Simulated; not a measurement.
# Ba2FeO6W, PBE +U: a self-consistent calculation at fixed positions

Program: an electronic-structure code (development build), plane waves with its own PAW datasets. The cell is a known structure type with other elements put in, at an estimated volume. It was generated, and needn't be a real material.

## Input

Lengths are in Å, energies in eV and positions fractional. Keys for the starting density, mixing and convergence are left out.

```yaml
crystal:
  lattice:
    - [0.0, 4.06552, 4.06552]
    - [4.06552, 0.0, 4.06552]
    - [4.06552, 4.06552, 0.0]
  atoms:
    - { symbol: Ba, position: [0.25, 0.25, 0.25] }
    - { symbol: Ba, position: [0.75, 0.75, 0.75] }
    - { symbol: Fe, position: [0.0, 0.0, 0.0] }
    - { symbol: O, position: [0.738, 0.262, 0.262] }
    - { symbol: O, position: [0.262, 0.738, 0.262] }
    - { symbol: O, position: [0.262, 0.738, 0.738] }
    - { symbol: O, position: [0.738, 0.262, 0.738] }
    - { symbol: O, position: [0.262, 0.262, 0.738] }
    - { symbol: O, position: [0.738, 0.738, 0.262] }
    - { symbol: W, position: [0.5, 0.5, 0.5] }
kpoints:
  mp_grid: { grid: [4, 4, 4], shift: [0.0, 0.0, 0.0] }
magnetization:
  spin_polarized: true
scf:
  occupations: { method: fermi_dirac }
hamiltonian:
  pseudopotentials: { kind: paw }
  xc: pbe
  hubbard:
    projectors: all-electron-ortho-atomic
    sites:
      - { species: Fe, l: d, u: 6.45, j: 0.49 }
      - { species: W, l: d, u: 3.4, j: 0.69 }
    double_counting: amf
basis:
  ecutwfc: 420
```

## Result

- Free energy: -30182.7048 eV per cell, -3018.2705 eV per atom (its zero depends on the PAW datasets)
- Energy extrapolated to zero smearing: -30182.7048 eV per cell
- Valence electrons: 86
- k-points at the start of the run: 36 (the crystal's symmetry wasn't imposed)
- Spin: collinear, with every site's spin moment under 0.01 μB

Electrons near each atom are the smooth valence density's integral over a sphere (radii in Å: Ba 1.40, Fe 1.40, O 0.95, W 1.40). The spheres may overlap, only waves up to 11 Å⁻¹ are summed, and the values aren't ionic charges.

| Atom | Electrons |
|---|---|
| Ba 1 | 7.41 |
| Ba 2 | 7.41 |
| Fe 3 | 15.38 |
| O 4 | 5.74 |
| O 5 | 5.74 |
| O 6 | 5.74 |
| O 7 | 5.74 |
| O 8 | 5.74 |
| O 9 | 5.74 |
| W 10 | 13.43 |

Long-wave Fourier components of the smooth valence density, as its integral over the cell times exp(-iG·r), in electrons:

| h k l | d, Å | Re | Im |
|---|---|---|---|
| 0 0 1 | 4.694 | 0.90 | 0.00 |
| 0 1 0 | 4.694 | 0.90 | 0.00 |
| 1 0 0 | 4.694 | 0.90 | 0.00 |
| 1 1 1 | 4.694 | 0.88 | 0.00 |
| 0 1 1 | 4.066 | 22.1 | 0.00 |
| 1 0 1 | 4.066 | 22.1 | 0.00 |
| 1 1 0 | 4.066 | 22.1 | 0.00 |
| 0 1 -1 | 2.875 | 15.5 | 0.00 |
| 1 0 -1 | 2.875 | 15.5 | 0.00 |
| 1 1 2 | 2.875 | 15.5 | 0.00 |
| 1 2 1 | 2.875 | 15.5 | 0.00 |
| 1 -1 0 | 2.875 | 15.5 | 0.00 |
| 2 1 1 | 2.875 | 15.5 | 0.00 |
| 0 1 2 | 2.452 | 5.04 | 0.00 |

This state isn't known to be the ground state.
